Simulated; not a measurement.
# Ga4Sr4Ca4, a composed functional: a self-consistent calculation at fixed positions

Program: an electronic-structure code (development build), plane waves with its own PAW datasets. The cell is a known structure type with other elements put in, at an estimated volume, with no exact symmetry. It was generated, and needn't be a real material.

## Input

Lengths are in Å, energies in eV and positions fractional. Keys for the starting density, mixing and convergence are left out.

```yaml
crystal:
  lattice:
    - [8.30950893, 0.00563012, 0.00515265]
    - [0.00343275, 5.05975353, 0.00422385]
    - [0.00582814, 0.00783351, 9.37984058]
  atoms:
    - { symbol: Ga, position: [0.270256, 0.244733, 0.41868] }
    - { symbol: Ga, position: [0.214312, 0.737675, 0.908636] }
    - { symbol: Ga, position: [0.751861, 0.281645, 0.117712] }
    - { symbol: Ga, position: [0.743804, 0.797854, 0.602507] }
    - { symbol: Sr, position: [0.024076, 0.232859, 0.691441] }
    - { symbol: Sr, position: [0.469409, 0.782921, 0.176529] }
    - { symbol: Sr, position: [0.504182, 0.261373, 0.818506] }
    - { symbol: Sr, position: [0.965103, 0.751162, 0.340927] }
    - { symbol: Ca, position: [0.155413, 0.244341, 0.086668] }
    - { symbol: Ca, position: [0.375495, 0.794703, 0.576925] }
    - { symbol: Ca, position: [0.681088, 0.228066, 0.452028] }
    - { symbol: Ca, position: [0.875053, 0.732022, 0.908183] }
kpoints:
  mp_grid: { grid: [2, 4, 2], shift: [0.5, 0.0, 0.0] }
magnetization:
  spin_polarized: false
scf:
  occupations: { method: fermi_dirac, width: 0.1195 }
  lower_state_search: "off"
hamiltonian:
  pseudopotentials: { kind: paw }
  xc: { exchange: rpw86, correlation: lda }
basis:
  ecutwfc: 420
```

## Result

- Free energy: -37322.5542 eV per cell, -3110.2129 eV per atom (its zero depends on the PAW datasets)
- Energy extrapolated to zero smearing: -37322.2212 eV per cell
- Valence electrons: 132
- k-points at the start of the run: 8
- Spin: not polarised

Electrons near each atom are the smooth valence density's integral over a sphere (radii in Å: Ga 1.40, Sr 1.40, Ca 1.40). The spheres may overlap, only waves up to 11 Å⁻¹ are summed, and the values aren't ionic charges.

| Atom | Electrons |
|---|---|
| Ga 1 | 11.96 |
| Ga 2 | 12.04 |
| Ga 3 | 11.90 |
| Ga 4 | 12.11 |
| Sr 5 | 8.06 |
| Sr 6 | 8.01 |
| Sr 7 | 8.02 |
| Sr 8 | 8.04 |
| Ca 9 | 8.47 |
| Ca 10 | 8.49 |
| Ca 11 | 8.55 |
| Ca 12 | 8.49 |

Long-wave Fourier components of the smooth valence density, as its integral over the cell times exp(-iG·r), in electrons:

| h k l | d, Å | Re | Im |
|---|---|---|---|
| 0 0 1 | 9.380 | -2.89 | 2.53 |
| 1 0 0 | 8.309 | 1.96 | 0.28 |
| 1 0 1 | 6.224 | 8.46 | -2.87 |
| 1 0 -1 | 6.216 | 7.26 | -5.81 |
| 0 1 0 | 5.060 | 5.08 | -0.64 |
| 0 0 2 | 4.690 | 15.0 | -2.46 |
| 0 1 1 | 4.456 | -22.9 | 3.72 |
| 0 1 -1 | 4.450 | 6.07 | 0.07 |
| 1 1 0 | 4.324 | -3.37 | 2.49 |
| 1 -1 0 | 4.319 | -2.15 | -2.67 |
| 2 0 0 | 4.155 | -24.8 | 2.42 |
| 1 0 2 | 4.087 | 18.6 | 2.98 |
| 1 0 -2 | 4.082 | -19.8 | -9.66 |
| 1 1 1 | 3.930 | 11.6 | -2.62 |

This state isn't known to be the ground state.
